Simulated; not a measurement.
# Co2F6, PBE +U: a self-consistent calculation at fixed positions

Program: an electronic-structure code (development build), plane waves with its own PAW datasets. The cell is a known structure type with other elements put in, at an estimated volume. It was generated, and needn't be a real material.

## Input

Lengths are in Å, energies in eV and positions fractional. Keys for the starting density, mixing and convergence are left out.

```yaml
crystal:
  lattice:
    - [3.77897635, 0.0, 0.0]
    - [0.0, 3.77897635, 0.0]
    - [0.0, 0.0, 7.5579527]
  symmetry: { detect: false, time_reversal: true }
  atoms:
    - { symbol: Co, position: [0.0, 0.0, 0.0], spin: 4.0 }
    - { symbol: Co, position: [0.0, 0.0, 0.5], spin: -4.0 }
    - { symbol: F, position: [0.5, 0.0, 0.0] }
    - { symbol: F, position: [0.5, 0.0, 0.5] }
    - { symbol: F, position: [0.0, 0.5, 0.0] }
    - { symbol: F, position: [0.0, 0.5, 0.5] }
    - { symbol: F, position: [0.0, 0.0, 0.25] }
    - { symbol: F, position: [0.0, 0.0, 0.75] }
kpoints:
  mp_grid: { grid: [5, 5, 3], shift: [0.0, 0.0, 0.0] }
magnetization:
  spin_polarized: true
scf:
  occupations: { method: fermi_dirac, width: 0.0745 }
hamiltonian:
  pseudopotentials: { kind: paw }
  xc: pbe
  hubbard:
    projectors: all-electron-ortho-atomic
    sites: [{ species: Co, l: d, u_eff: 3.92 }]
basis:
  ecutwfc: 420
```

## Result

- Free energy: -15096.4101 eV per cell, -1887.0513 eV per atom (its zero depends on the PAW datasets)
- Energy extrapolated to zero smearing: -15096.4071 eV per cell
- Valence electrons: 76
- k-points at the start of the run: 38
- Spin: collinear
- Total spin moment of the cell: about 0.0 μB

Electrons near each atom are the smooth valence density's integral over a sphere (radii in Å: Co 1.39, F 0.96). The spheres may overlap, only waves up to 11 Å⁻¹ are summed, and the values aren't ionic charges. The spin moments are the program's own, from other spheres that don't overlap.

| Atom | Electrons | Spin moment, μB |
|---|---|---|
| Co 1 | 17.24 | 3.09 |
| Co 2 | 17.24 | -3.10 |
| F 3 | 6.74 | 0.19 |
| F 4 | 6.74 | -0.18 |
| F 5 | 6.74 | 0.19 |
| F 6 | 6.75 | -0.16 |
| F 7 | 6.73 | -0.02 |
| F 8 | 6.73 | -0.02 |

Long-wave Fourier components of the smooth valence density, as the integral over the cell of the density times exp(-iG·r), in electrons:

| h k l | d, Å | Re | Im |
|---|---|---|---|
| 0 0 1 | 7.558 | -0.04 | 0.00 |
| 0 0 2 | 3.779 | 38.7 | 0.00 |
| 0 1 0 | 3.779 | 38.7 | 0.00 |
| 1 0 0 | 3.779 | 38.7 | 0.00 |
| 0 1 1 | 3.380 | 0.05 | 0.00 |
| 0 1 -1 | 3.380 | 0.04 | 0.00 |
| 1 0 1 | 3.380 | -0.03 | 0.00 |
| 1 0 -1 | 3.380 | 0.04 | 0.00 |
| 0 1 2 | 2.672 | 12.7 | 0.00 |
| 0 1 -2 | 2.672 | 12.7 | 0.00 |
| 1 0 2 | 2.672 | 12.8 | 0.00 |
| 1 0 -2 | 2.672 | 12.6 | 0.00 |
| 1 1 0 | 2.672 | 12.6 | 0.00 |
| 1 -1 0 | 2.672 | 12.8 | 0.00 |

This state isn't known to be the ground state.
